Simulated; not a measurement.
# F11Hf2VK, r2SCAN: a self-consistent calculation at fixed positions

Program: an electronic-structure code (development build), plane waves with its own PAW datasets. The cell is a known structure type with other elements put in, at an estimated volume. It was generated, and needn't be a real material.

## Input

Lengths are in Å, energies in eV and positions fractional. Keys for the starting density, mixing and convergence are left out.

```yaml
crystal:
  lattice:
    - [4.642035, 3.445965, 0.0]
    - [4.642035, -3.445965, 0.0]
    - [3.470305, 0.0, -7.08377]
  atoms:
    - { symbol: F, position: [0.26589, 0.26589, 0.89111] }
    - { symbol: F, position: [0.73411, 0.73411, 0.10889] }
    - { symbol: Hf, position: [0.50282, 0.50282, 0.7662] }
    - { symbol: Hf, position: [0.49718, 0.49718, 0.2338] }
    - { symbol: V, position: [0.0, 0.0, 0.5] }
    - { symbol: F, position: [0.5, 0.5, 0.5] }
    - { symbol: F, position: [0.22143, 0.80249, 0.69197] }
    - { symbol: F, position: [0.19751, 0.77857, 0.30803] }
    - { symbol: F, position: [0.77857, 0.19751, 0.30803] }
    - { symbol: F, position: [0.80249, 0.22143, 0.69197] }
    - { symbol: F, position: [0.33117, 0.66883, 0.0] }
    - { symbol: F, position: [0.66883, 0.33117, 0.0] }
    - { symbol: K, position: [0.0, 0.0, 0.0] }
    - { symbol: F, position: [0.25288, 0.25288, 0.35132] }
    - { symbol: F, position: [0.74712, 0.74712, 0.64868] }
kpoints:
  mp_grid: { grid: [4, 4, 3], shift: [0.5, 0.5, 0.5] }
magnetization:
  spin_polarized: false
scf:
  occupations: { method: fermi_dirac }
  lower_state_search: "off"
hamiltonian:
  pseudopotentials: { kind: paw }
  xc: r2scan
basis:
  ecutwfc: 500
```

## Result

- Free energy: -44853.9730 eV per cell, -2990.2649 eV per atom (its zero depends on the PAW datasets)
- Energy extrapolated to zero smearing: -44853.7710 eV per cell
- Valence electrons: 151
- k-points at the start of the run: 16
- Spin: not polarised

Electrons near each atom are the smooth valence density's integral over a sphere (radii in Å: F 0.96, Hf 1.40, V 1.40, K 1.40). The spheres may overlap, only waves up to 11 Å⁻¹ are summed, and the values aren't ionic charges.

| Atom | Electrons |
|---|---|
| F 1 | 6.78 |
| F 2 | 6.78 |
| Hf 3 | 24.15 |
| Hf 4 | 24.15 |
| V 5 | 11.94 |
| F 6 | 6.79 |
| F 7 | 6.76 |
| F 8 | 6.76 |
| F 9 | 6.76 |
| F 10 | 6.76 |
| F 11 | 6.80 |
| F 12 | 6.80 |
| K 13 | 8.08 |
| F 14 | 6.77 |
| F 15 | 6.77 |

Long-wave Fourier components of the smooth valence density, as its integral over the cell times exp(-iG·r), in electrons:

| h k l | d, Å | Re | Im |
|---|---|---|---|
| 0 0 1 | 7.084 | 0.62 | 0.00 |
| 0 1 0 | 5.312 | -33.8 | 0.00 |
| 1 0 0 | 5.312 | -33.8 | 0.00 |
| 0 1 1 | 4.971 | -13.5 | 0.00 |
| 1 0 1 | 4.971 | -13.5 | 0.00 |
| 1 1 1 | 4.580 | -0.22 | 0.00 |
| 1 1 0 | 4.169 | 75.4 | 0.00 |
| 0 1 -1 | 3.772 | -7.82 | 0.00 |
| 1 0 -1 | 3.772 | -7.82 | 0.00 |
| 1 1 2 | 3.588 | -25.6 | 0.00 |
| 0 0 2 | 3.542 | -23.0 | 0.00 |
| 1 -1 0 | 3.446 | 54.6 | 0.00 |
| 0 1 2 | 3.423 | 57.1 | 0.00 |
| 1 0 2 | 3.423 | 57.1 | 0.00 |

This state isn't known to be the ground state.
